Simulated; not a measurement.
# Re2KSe6, a composed functional: a self-consistent calculation at fixed positions

Program: an electronic-structure code (development build), plane waves with its own PAW datasets. The cell is a slab in vacuum. It was generated, and needn't be a real material.

## Input

Lengths are in Å, energies in eV and positions fractional. Keys for the starting density, mixing and convergence are left out.

```yaml
crystal:
  lattice:
    - [13.649136, 0.0, 0.0]
    - [0.592276, 3.929257, 0.0]
    - [0.0, 0.0, 20.65249972]
  atoms:
    - { symbol: Re, position: [0.183721, 0.864605, 0.53167808] }
    - { symbol: Re, position: [0.479621, 0.299598, 0.5195296] }
    - { symbol: K, position: [0.822084, 0.090514, 0.53478283] }
    - { symbol: Se, position: [0.307126, 0.303781, 0.58842755] }
    - { symbol: Se, position: [0.386358, 0.820473, 0.46879886] }
    - { symbol: Se, position: [0.133868, 0.434814, 0.4302596] }
    - { symbol: Se, position: [0.04647, 0.499264, 0.53681956] }
    - { symbol: Se, position: [0.785467, 0.625673, 0.41157246] }
    - { symbol: Se, position: [0.635775, 0.590617, 0.50979627] }
kpoints:
  mp_grid: { grid: [2, 5, 1], shift: [0.5, 0.0, 0.0] }
magnetization:
  spin_polarized: false
scf:
  occupations: { method: fermi_dirac }
  lower_state_search: "off"
hamiltonian:
  pseudopotentials: { kind: paw }
  xc: { exchange: { slater: 0.42, rpbe: 0.58 }, correlation: pbe }
efield:
  axis: 3
  dipole_correction: true
basis:
  ecutwfc: 420
```

## Result

- Free energy: -55489.2089 eV per cell, -6165.4677 eV per atom (its zero depends on the PAW datasets)
- Energy extrapolated to zero smearing: -55489.0216 eV per cell
- Valence electrons: 135
- k-points at the start of the run: 5
- Spin: not polarised

Electrons near each atom are the smooth valence density's integral over a sphere (radii in Å: Re 1.40, K 1.40, Se 1.40). The spheres may overlap, only waves up to 11 Å⁻¹ are summed, and the values aren't ionic charges.

| Atom | Electrons |
|---|---|
| Re 1 | 13.12 |
| Re 2 | 13.26 |
| K 3 | 7.84 |
| Se 4 | 14.78 |
| Se 5 | 14.86 |
| Se 6 | 14.72 |
| Se 7 | 14.91 |
| Se 8 | 14.61 |
| Se 9 | 14.81 |

Long-wave Fourier components of the smooth valence density, as its integral over the cell times exp(-iG·r), in electrons:

| h k l | d, Å | Re | Im |
|---|---|---|---|
| 0 0 1 | 20.652 | -126 | 1.35 |
| 1 0 0 | 13.497 | -3.59 | -21.4 |
| 1 0 1 | 11.298 | 14.9 | 15.9 |
| 1 0 -1 | 11.298 | -6.02 | 23.6 |
| 0 0 2 | 10.326 | 101 | -3.37 |
| 1 0 2 | 8.201 | -23.1 | -9.63 |
| 1 0 -2 | 8.201 | 9.71 | -20.8 |
| 0 0 3 | 6.884 | -68.1 | 6.44 |
| 2 0 0 | 6.748 | -14.5 | -7.12 |
| 2 0 1 | 6.415 | 8.78 | 10.9 |
| 2 0 -1 | 6.415 | 12.8 | 5.14 |
| 1 0 3 | 6.133 | 25.6 | 4.75 |
| 1 0 -3 | 6.133 | -5.65 | 12.9 |
| 2 0 2 | 5.649 | 1.47 | -15.4 |

This state isn't known to be the ground state.
